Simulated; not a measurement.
# NLu3Ta, a composed functional: a self-consistent calculation at fixed positions

Program: an electronic-structure code (development build), plane waves with its own PAW datasets. The cell is a known structure type with other elements put in, at an estimated volume. It was generated, and needn't be a real material.

## Input

Lengths are in Å, energies in eV and positions fractional. Keys for the starting density, mixing and convergence are left out.

```yaml
crystal:
  lattice:
    - [4.601212, 0.0, 0.0]
    - [0.0, 4.601212, 0.0]
    - [0.0, 0.0, 4.601212]
  atoms:
    - { symbol: "N", position: [0.5, 0.5, 0.5] }
    - { symbol: Lu, position: [0.5, 0.5, 0.0] }
    - { symbol: Lu, position: [0.0, 0.5, 0.5] }
    - { symbol: Lu, position: [0.5, 0.0, 0.5] }
    - { symbol: Ta, position: [0.0, 0.0, 0.0] }
kpoints:
  mp_grid: { grid: [4, 4, 4], shift: [0.0, 0.0, 0.0] }
magnetization:
  spin_polarized: false
scf:
  occupations: { method: fermi_dirac }
  lower_state_search: "off"
hamiltonian:
  pseudopotentials: { kind: paw }
  xc: { exchange: { rpbe: 0.46, b88: 0.54 }, correlation: lda }
basis:
  ecutwfc: 420
```

## Result

- Free energy: -54954.7027 eV per cell, -10990.9405 eV per atom (its zero depends on the PAW datasets)
- Energy extrapolated to zero smearing: -54954.6034 eV per cell
- Valence electrons: 93
- k-points at the start of the run: 10
- Spin: not polarised

Electrons near each atom are the smooth valence density's integral over a sphere (radii in Å: N 1.02, Lu 1.40, Ta 1.40). The spheres may overlap, only waves up to 11 Å⁻¹ are summed, and the values aren't ionic charges.

| Atom | Electrons |
|---|---|
| N 1 | 5.06 |
| Lu 2 | 23.13 |
| Lu 3 | 23.13 |
| Lu 4 | 23.13 |
| Ta 5 | 11.13 |

Long-wave Fourier components of the smooth valence density, as its integral over the cell times exp(-iG·r), in electrons:

| h k l | d, Å | Re | Im |
|---|---|---|---|
| 0 0 1 | 4.601 | -15.6 | 0.00 |
| 0 1 0 | 4.601 | -15.6 | 0.00 |
| 1 0 0 | 4.601 | -15.6 | 0.00 |
| 0 1 1 | 3.253 | -7.09 | 0.00 |
| 0 1 -1 | 3.253 | -7.09 | 0.00 |
| 1 0 1 | 3.253 | -7.09 | 0.00 |
| 1 0 -1 | 3.253 | -7.09 | 0.00 |
| 1 1 0 | 3.253 | -7.09 | 0.00 |
| 1 -1 0 | 3.253 | -7.09 | 0.00 |
| 1 1 1 | 2.656 | 50.2 | 0.00 |
| 1 1 -1 | 2.656 | 50.2 | 0.00 |
| 1 -1 1 | 2.656 | 50.2 | 0.00 |
| 1 -1 -1 | 2.656 | 50.2 | 0.00 |
| 0 0 2 | 2.301 | 50.2 | 0.00 |

This state isn't known to be the ground state.
